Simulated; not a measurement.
# Lu4In4Rh4, a composed functional: a self-consistent calculation at fixed positions

Program: an electronic-structure code (development build), plane waves with its own PAW datasets. The cell is strained, with displaced atoms. It was generated, and needn't be a real material.

## Input

Lengths are in Å, energies in eV and positions fractional. Keys for the starting density, mixing and convergence are left out.

```yaml
crystal:
  lattice:
    - [7.104248, 0.006093, 0.04136]
    - [0.003646, 4.263108, 0.004101]
    - [0.050821, 0.00842, 8.736238]
  atoms:
    - { symbol: Lu, position: [0.017828, 0.255476, 0.831988] }
    - { symbol: Lu, position: [0.474609, 0.742367, 0.320639] }
    - { symbol: Lu, position: [0.536221, 0.268088, 0.711679] }
    - { symbol: Lu, position: [0.982941, 0.772807, 0.173947] }
    - { symbol: In, position: [0.150174, 0.312786, 0.446724] }
    - { symbol: In, position: [0.324233, 0.788162, 0.982111] }
    - { symbol: In, position: [0.628382, 0.228719, 0.048469] }
    - { symbol: In, position: [0.834975, 0.7535, 0.56848] }
    - { symbol: Rh, position: [0.744439, 0.176842, 0.371497] }
    - { symbol: Rh, position: [0.76681, 0.747492, 0.877408] }
    - { symbol: Rh, position: [0.224233, 0.300627, 0.135914] }
    - { symbol: Rh, position: [0.265338, 0.740327, 0.637946] }
kpoints:
  mp_grid: { grid: [3, 4, 2], shift: [0.5, 0.0, 0.0] }
magnetization:
  spin_polarized: false
scf:
  occupations: { method: fermi_dirac }
  lower_state_search: "off"
hamiltonian:
  pseudopotentials: { kind: paw }
  xc: { exchange: b88, correlation: pbe }
basis:
  ecutwfc: 420
```

## Result

- Free energy: -107224.5357 eV per cell, -8935.3780 eV per atom (its zero depends on the PAW datasets)
- Energy extrapolated to zero smearing: -107224.4353 eV per cell
- Valence electrons: 220
- k-points at the start of the run: 14
- Spin: not polarised

Electrons near each atom are the smooth valence density's integral over a sphere (radii in Å: Lu 1.40, In 1.40, Rh 1.40). The spheres may overlap, only waves up to 11 Å⁻¹ are summed, and the values aren't ionic charges.

| Atom | Electrons |
|---|---|
| Lu 1 | 22.84 |
| Lu 2 | 22.82 |
| Lu 3 | 22.80 |
| Lu 4 | 22.91 |
| In 5 | 11.55 |
| In 6 | 11.68 |
| In 7 | 11.59 |
| In 8 | 11.57 |
| Rh 9 | 16.23 |
| Rh 10 | 16.31 |
| Rh 11 | 16.42 |
| Rh 12 | 16.17 |

Long-wave Fourier components of the smooth valence density, as its integral over the cell times exp(-iG·r), in electrons:

| h k l | d, Å | Re | Im |
|---|---|---|---|
| 0 0 1 | 8.736 | 8.44 | -0.29 |
| 1 0 0 | 7.104 | 2.21 | 0.21 |
| 1 0 1 | 5.543 | 9.69 | -2.98 |
| 1 0 -1 | 5.480 | 22.5 | -0.76 |
| 0 0 2 | 4.368 | -25.8 | 2.73 |
| 0 1 0 | 4.263 | -0.25 | 2.55 |
| 0 1 1 | 3.834 | 25.9 | -8.84 |
| 0 1 -1 | 3.828 | -21.7 | 1.33 |
| 1 0 2 | 3.740 | -20.3 | -4.38 |
| 1 0 -2 | 3.702 | 31.7 | 1.14 |
| 1 1 0 | 3.658 | 3.01 | 11.9 |
| 1 -1 0 | 3.653 | -1.80 | 11.9 |
| 2 0 0 | 3.552 | 11.1 | -4.73 |
| 1 1 1 | 3.384 | -5.33 | 0.65 |

This state isn't known to be the ground state.
